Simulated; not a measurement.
# Hg4Br3Ag4S4, a composed functional: a self-consistent calculation at fixed positions

Program: an electronic-structure code (development build), plane waves with its own PAW datasets. The cell is a crystal's, with a point defect. It was generated, and needn't be a real material.

## Input

Lengths are in Å, energies in eV and positions fractional. Keys for the starting density, mixing and convergence are left out.

```yaml
crystal:
  lattice:
    - [9.461329, 0.080552, -0.040457]
    - [0.038915, 4.890082, 0.077676]
    - [-0.039526, 0.157085, 8.97004]
  atoms:
    - { symbol: Hg, position: [0.256882, 0.485363, 0.786571] }
    - { symbol: Hg, position: [0.746199, 0.510161, 0.225344] }
    - { symbol: Br, position: [0.256327, 0.013731, 0.988581] }
    - { symbol: Br, position: [0.242521, 0.986641, 0.500535] }
    - { symbol: Br, position: [0.73851, 0.985538, 0.515858] }
    - { symbol: Ag, position: [0.092571, 0.009181, 0.203349] }
    - { symbol: Ag, position: [0.424436, 0.994404, 0.199463] }
    - { symbol: Ag, position: [0.575156, 0.993844, 0.806957] }
    - { symbol: Ag, position: [0.92903, 0.96547, 0.798544] }
    - { symbol: S, position: [0.984746, 0.531264, 0.746912] }
    - { symbol: S, position: [0.498664, 0.530579, 0.740905] }
    - { symbol: S, position: [0.5028, 0.503197, 0.246549] }
    - { symbol: S, position: [0.004244, 0.50117, 0.250808] }
    - { symbol: Hg, position: [0.003027, 0.504978, 0.512993] }
    - { symbol: Hg, position: [0.491465, 0.487939, 0.495121] }
kpoints:
  mp_grid: { grid: [2, 4, 2], shift: [0.0, 0.5, 0.0] }
magnetization:
  spin_polarized: false
scf:
  occupations: { method: fermi_dirac }
  lower_state_search: "off"
hamiltonian:
  pseudopotentials: { kind: paw }
  xc:
    exchange: { pbe: { weight: 1.0, kappa: 1.137, mu: 0.1633 } }
    correlation: { pbe: { weight: 1.0, beta: 0.0802 } }
basis:
  ecutwfc: 420
```

## Result

- Free energy: -96859.6230 eV per cell, -6457.3082 eV per atom (its zero depends on the PAW datasets)
- Energy extrapolated to zero smearing: -96859.5784 eV per cell
- Valence electrons: 201
- k-points at the start of the run: 8
- Spin: not polarised

Electrons near each atom are the smooth valence density's integral over a sphere (radii in Å: Hg 1.40, Br 1.40, Ag 1.40, S 1.32). The spheres may overlap, only waves up to 11 Å⁻¹ are summed, and the values aren't ionic charges.

| Atom | Electrons |
|---|---|
| Hg 1 | 18.58 |
| Hg 2 | 18.61 |
| Br 3 | 6.20 |
| Br 4 | 6.02 |
| Br 5 | 6.02 |
| Ag 6 | 18.00 |
| Ag 7 | 18.02 |
| Ag 8 | 17.88 |
| Ag 9 | 18.00 |
| S 10 | 5.68 |
| S 11 | 5.54 |
| S 12 | 5.56 |
| S 13 | 5.36 |
| Hg 14 | 18.85 |
| Hg 15 | 18.83 |

Long-wave Fourier components of the smooth valence density, as its integral over the cell times exp(-iG·r), in electrons:

| h k l | d, Å | Re | Im |
|---|---|---|---|
| 1 0 0 | 9.460 | -2.44 | -9.51 |
| 0 0 1 | 8.966 | -14.6 | 1.52 |
| 1 0 -1 | 6.537 | -4.89 | -8.81 |
| 1 0 1 | 6.478 | 1.73 | -3.21 |
| 0 1 0 | 4.888 | -3.90 | 4.83 |
| 2 0 0 | 4.730 | 37.1 | -0.74 |
| 0 0 2 | 4.483 | -50.3 | 0.79 |
| 1 1 0 | 4.372 | -5.25 | -2.89 |
| 0 1 1 | 4.353 | 36.6 | 0.19 |
| 1 -1 0 | 4.313 | 4.61 | -8.67 |
| 0 1 -1 | 4.232 | 42.6 | 0.60 |
| 2 0 -1 | 4.199 | -17.3 | -3.84 |
| 2 0 1 | 4.168 | -26.0 | 3.00 |
| 1 0 -2 | 4.066 | 3.81 | -1.57 |

This state isn't known to be the ground state.
